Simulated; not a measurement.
# Ti2Gd2Si2, PBE: a self-consistent calculation at fixed positions

Program: an electronic-structure code (development build), plane waves with its own PAW datasets. The cell is disordered. It was generated, and needn't be a real material.

## Input

Lengths are in Å, energies in eV and positions fractional. Keys for the starting density, mixing and convergence are left out.

```yaml
crystal:
  lattice:
    - [5.572214, -0.219235, 0.278991]
    - [1.283746, 4.861833, 0.201373]
    - [0.188021, -0.529641, 4.629094]
  atoms:
    - { symbol: Ti, position: [0.065729, 0.265949, 0.488305] }
    - { symbol: Ti, position: [0.643401, 0.074786, 0.551757] }
    - { symbol: Gd, position: [0.025129, 0.905198, 0.968114] }
    - { symbol: Gd, position: [0.403993, 0.629426, 0.396611] }
    - { symbol: Si, position: [0.625584, 0.701607, 0.878699] }
    - { symbol: Si, position: [0.213315, 0.360546, 0.980425] }
kpoints:
  mp_grid: { grid: [4, 4, 4], shift: [0.5, 0.5, 0.0] }
magnetization:
  spin_polarized: false
scf:
  occupations: { method: fermi_dirac }
  lower_state_search: "off"
hamiltonian:
  pseudopotentials: { kind: paw }
  xc: pbe
basis:
  ecutwfc: 420
```

## Result

- Free energy: -24920.1840 eV per cell, -4153.3640 eV per atom (its zero depends on the PAW datasets)
- Energy extrapolated to zero smearing: -24919.4377 eV per cell
- Valence electrons: 68
- k-points at the start of the run: 32
- Spin: not polarised

Electrons near each atom are the smooth valence density's integral over a sphere (radii in Å: Ti 1.40, Gd 1.40, Si 1.40). The spheres may overlap, only waves up to 11 Å⁻¹ are summed, and the values aren't ionic charges.

| Atom | Electrons |
|---|---|
| Ti 1 | 10.92 |
| Ti 2 | 10.82 |
| Gd 3 | 16.13 |
| Gd 4 | 16.16 |
| Si 5 | 3.35 |
| Si 6 | 3.47 |

Long-wave Fourier components of the smooth valence density, as its integral over the cell times exp(-iG·r), in electrons:

| h k l | d, Å | Re | Im |
|---|---|---|---|
| 1 0 0 | 5.415 | 4.14 | -7.67 |
| 0 1 0 | 4.894 | 7.31 | 4.85 |
| 0 0 1 | 4.626 | -11.7 | -1.37 |
| 1 1 0 | 4.123 | 15.7 | 2.84 |
| 1 0 1 | 3.726 | 9.92 | 5.49 |
| 0 1 -1 | 3.510 | 5.14 | 2.22 |
| 1 0 -1 | 3.340 | 22.0 | -5.16 |
| 1 -1 0 | 3.281 | 7.50 | 16.0 |
| 0 1 1 | 3.231 | 11.7 | 19.0 |
| 1 1 1 | 3.100 | 0.34 | 0.39 |
| 1 1 -1 | 3.057 | 9.11 | 10.7 |
| 1 -1 1 | 2.845 | 17.3 | -24.0 |
| 2 0 0 | 2.708 | 14.7 | -6.50 |
| 2 1 0 | 2.634 | -8.15 | -8.85 |

This state isn't known to be the ground state.
